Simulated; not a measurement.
# SrB6, r2SCAN0: a self-consistent calculation at fixed positions

Program: an electronic-structure code (development build), plane waves with its own PAW datasets. The cell is strained, with displaced atoms. It was generated, and needn't be a real material.

## Input

Lengths are in Å, energies in eV and positions fractional. Keys for the starting density, mixing and convergence are left out.

```yaml
crystal:
  lattice:
    - [4.301816, -0.029549, -0.017433]
    - [-0.029549, 4.288549, 0.014698]
    - [-0.017433, 0.014698, 4.224172]
  atoms:
    - { symbol: Sr, position: [0.002206, 0.993808, 0.036441] }
    - { symbol: B, position: [0.514139, 0.49075, 0.205073] }
    - { symbol: B, position: [0.498063, 0.512156, 0.782028] }
    - { symbol: B, position: [0.20479, 0.487428, 0.51074] }
    - { symbol: B, position: [0.783923, 0.495106, 0.470627] }
    - { symbol: B, position: [0.497757, 0.19376, 0.487904] }
    - { symbol: B, position: [0.521776, 0.775942, 0.476035] }
kpoints:
  mp_grid: { grid: [3, 3, 3], shift: [0, 0, 0] }
magnetization:
  spin_polarized: false
scf:
  occupations: { method: fermi_dirac }
hamiltonian:
  pseudopotentials: { kind: paw }
  xc: r2scan0
basis:
  ecutwfc: 500
```

## Result

The hybrid ran on the mesh above. Its free energy and density were then corrected to a 4×4×4 mesh, by adding the change that an r2SCAN run showed between the two meshes.

- Free energy: -4496.9878 eV per cell, -642.4268 eV per atom (its zero depends on the PAW datasets)
- Valence electrons: 28
- k-points at the start of the run: 14
- Spin: not polarised

Electrons near each atom are the smooth valence density's integral over a sphere (radii in Å: Sr 1.40, B 1.15). The spheres may overlap, only waves up to 11 Å⁻¹ are summed, and the values aren't ionic charges.

| Atom | Electrons |
|---|---|
| Sr 1 | 7.99 |
| B 2 | 3.62 |
| B 3 | 3.43 |
| B 4 | 3.32 |
| B 5 | 3.62 |
| B 6 | 3.35 |
| B 7 | 3.59 |

Long-wave Fourier components of the smooth valence density, as its integral over the cell times exp(-iG·r), in electrons:

| h k l | d, Å | Re | Im |
|---|---|---|---|
| 1 0 0 | 4.301 | -0.93 | 0.38 |
| 0 1 0 | 4.288 | -0.90 | 0.17 |
| 0 0 1 | 4.224 | -1.02 | -2.16 |
| 1 -1 0 | 3.058 | 6.42 | -0.23 |
| 1 0 -1 | 3.026 | 5.48 | 0.53 |
| 0 1 1 | 3.020 | 5.89 | -0.72 |
| 1 1 0 | 3.016 | 5.79 | -0.18 |
| 1 0 1 | 3.002 | 6.37 | -1.01 |
| 0 1 -1 | 2.999 | 5.89 | 1.23 |
| 1 -1 -1 | 2.490 | 5.29 | 0.45 |
| 1 -1 1 | 2.465 | 4.25 | -0.99 |
| 1 1 -1 | 2.456 | 5.39 | 0.86 |
| 1 1 1 | 2.454 | 4.79 | -0.54 |
| 2 0 0 | 2.151 | 4.10 | -0.44 |

This state isn't known to be the ground state.
